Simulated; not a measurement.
# Ge3In3La3, r2SCAN: a self-consistent calculation at fixed positions

Program: an electronic-structure code (development build), plane waves with its own PAW datasets. The cell is a known structure type with other elements put in, then strained and with its atoms displaced. It was generated, and needn't be a real material.

## Input

Lengths are in Å, energies in eV and positions fractional. Keys for the starting density, mixing and convergence are left out.

```yaml
crystal:
  lattice:
    - [7.754284, 0.009477, 0.04907]
    - [-3.868935, 6.666831, 0.004799]
    - [0.027402, 0.018915, 4.182751]
  atoms:
    - { symbol: Ge, position: [0.984089, 0.969779, 0.546877] }
    - { symbol: In, position: [0.253501, 0.00764, 0.991936] }
    - { symbol: In, position: [0.752931, 0.746341, 0.018879] }
    - { symbol: In, position: [0.023418, 0.263222, 0.014464] }
    - { symbol: Ge, position: [0.333976, 0.667031, 0.045234] }
    - { symbol: Ge, position: [0.673816, 0.347124, 0.007645] }
    - { symbol: La, position: [0.605446, 0.986339, 0.537139] }
    - { symbol: La, position: [0.417647, 0.430889, 0.506343] }
    - { symbol: La, position: [0.992114, 0.592829, 0.50769] }
kpoints:
  mp_grid: { grid: [3, 3, 4], shift: [0.5, 0.5, 0.5] }
magnetization:
  spin_polarized: false
scf:
  occupations: { method: fermi_dirac }
  lower_state_search: "off"
hamiltonian:
  pseudopotentials: { kind: paw }
  xc: r2scan
basis:
  ecutwfc: 500
```

## Result

- Free energy: -48543.2059 eV per cell, -5393.6895 eV per atom (its zero depends on the PAW datasets)
- Energy extrapolated to zero smearing: -48543.1264 eV per cell
- Valence electrons: 114
- k-points at the start of the run: 18
- Spin: not polarised

Electrons near each atom are the smooth valence density's integral over a sphere (radii in Å: Ge 1.40, In 1.40, La 1.40). The spheres may overlap, only waves up to 11 Å⁻¹ are summed, and the values aren't ionic charges.

| Atom | Electrons |
|---|---|
| Ge 1 | 13.08 |
| In 2 | 11.50 |
| In 3 | 11.63 |
| In 4 | 11.51 |
| Ge 5 | 13.08 |
| Ge 6 | 13.00 |
| La 7 | 8.25 |
| La 8 | 8.30 |
| La 9 | 8.30 |

Long-wave Fourier components of the smooth valence density, as its integral over the cell times exp(-iG·r), in electrons:

| h k l | d, Å | Re | Im |
|---|---|---|---|
| 1 0 0 | 6.711 | 5.89 | 1.41 |
| 1 -1 0 | 6.697 | 8.12 | -0.39 |
| 0 1 0 | 6.671 | 2.48 | 4.41 |
| 0 0 1 | 4.182 | 21.5 | 0.02 |
| 2 -1 0 | 3.877 | 18.2 | 5.51 |
| 1 1 0 | 3.862 | 14.4 | -5.71 |
| 1 -2 0 | 3.854 | 16.4 | -8.41 |
| 1 0 1 | 3.575 | -10.1 | 0.59 |
| 1 -1 1 | 3.558 | -5.13 | 2.00 |
| 0 1 1 | 3.558 | -7.74 | 2.85 |
| 1 -1 -1 | 3.537 | -11.0 | -3.67 |
| 0 1 -1 | 3.530 | -11.1 | -9.39 |
| 1 0 -1 | 3.525 | -6.69 | -5.64 |
| 2 0 0 | 3.355 | -1.34 | 0.86 |

This state isn't known to be the ground state.
